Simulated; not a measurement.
# Y3Ga3Mg3, r2SCAN: a self-consistent calculation at fixed positions

Program: an electronic-structure code (development build), plane waves with its own PAW datasets. The cell is strained, with displaced atoms. It was generated, and needn't be a real material.

## Input

Lengths are in Å, energies in eV and positions fractional. Keys for the starting density, mixing and convergence are left out.

```yaml
crystal:
  lattice:
    - [3.634653, 6.254566, -0.028725]
    - [-3.578188, 6.221966, -0.004053]
    - [-0.015004, -0.011509, 4.422204]
  atoms:
    - { symbol: "Y", position: [0.535949, 0.452538, 0.52361] }
    - { symbol: "Y", position: [0.410568, 0.020923, 0.520292] }
    - { symbol: "Y", position: [0.015274, 0.573941, 0.508796] }
    - { symbol: Ga, position: [0.34482, 0.30633, 0.983115] }
    - { symbol: Ga, position: [0.649057, 0.653853, 0.049558] }
    - { symbol: Ga, position: [0.993905, 0.021366, 0.534593] }
    - { symbol: Mg, position: [0.251814, 0.723653, 0.96411] }
    - { symbol: Mg, position: [0.74346, 0.991909, 0.003503] }
    - { symbol: Mg, position: [0.990899, 0.185503, 0.925236] }
kpoints:
  mp_grid: { grid: [3, 3, 4], shift: [0.5, 0.0, 0.0] }
magnetization:
  spin_polarized: false
scf:
  occupations: { method: fermi_dirac, width: 0.0153 }
  lower_state_search: "off"
hamiltonian:
  pseudopotentials: { kind: paw }
  xc: r2scan
basis:
  ecutwfc: 500
```

## Result

- Free energy: -28731.6888 eV per cell, -3192.4099 eV per atom (its zero depends on the PAW datasets)
- Energy extrapolated to zero smearing: -28731.6874 eV per cell
- Valence electrons: 102
- k-points at the start of the run: 19
- Spin: not polarised

Electrons near each atom are the smooth valence density's integral over a sphere (radii in Å: Y 1.40, Ga 1.40, Mg 1.40). The spheres may overlap, only waves up to 11 Å⁻¹ are summed, and the values aren't ionic charges.

| Atom | Electrons |
|---|---|
| Y 1 | 8.88 |
| Y 2 | 8.88 |
| Y 3 | 8.79 |
| Ga 4 | 12.27 |
| Ga 5 | 12.11 |
| Ga 6 | 12.29 |
| Mg 7 | 9.14 |
| Mg 8 | 9.04 |
| Mg 9 | 9.32 |

Long-wave Fourier components of the smooth valence density, as the integral over the cell of the density times exp(-iG·r), in electrons:

| h k l | d, Å | Re | Im |
|---|---|---|---|
| 1 0 0 | 6.269 | -0.78 | -2.94 |
| 1 1 0 | 6.238 | 6.32 | 1.25 |
| 0 1 0 | 6.220 | 4.24 | -1.68 |
| 0 0 1 | 4.422 | 12.1 | 8.09 |
| 1 0 -1 | 3.628 | -14.8 | -3.44 |
| 2 1 0 | 3.617 | 19.4 | -2.50 |
| 1 1 -1 | 3.616 | -3.71 | -4.22 |
| 0 1 1 | 3.610 | 1.47 | 5.20 |
| 1 -1 0 | 3.606 | 19.8 | 6.40 |
| 1 0 1 | 3.599 | -4.25 | 7.80 |
| 1 1 1 | 3.599 | -4.68 | 7.27 |
| 0 1 -1 | 3.599 | -9.72 | -2.93 |
| 1 2 0 | 3.589 | 12.1 | 2.59 |
| 2 0 0 | 3.134 | 8.39 | 2.42 |

This state isn't known to be the ground state.
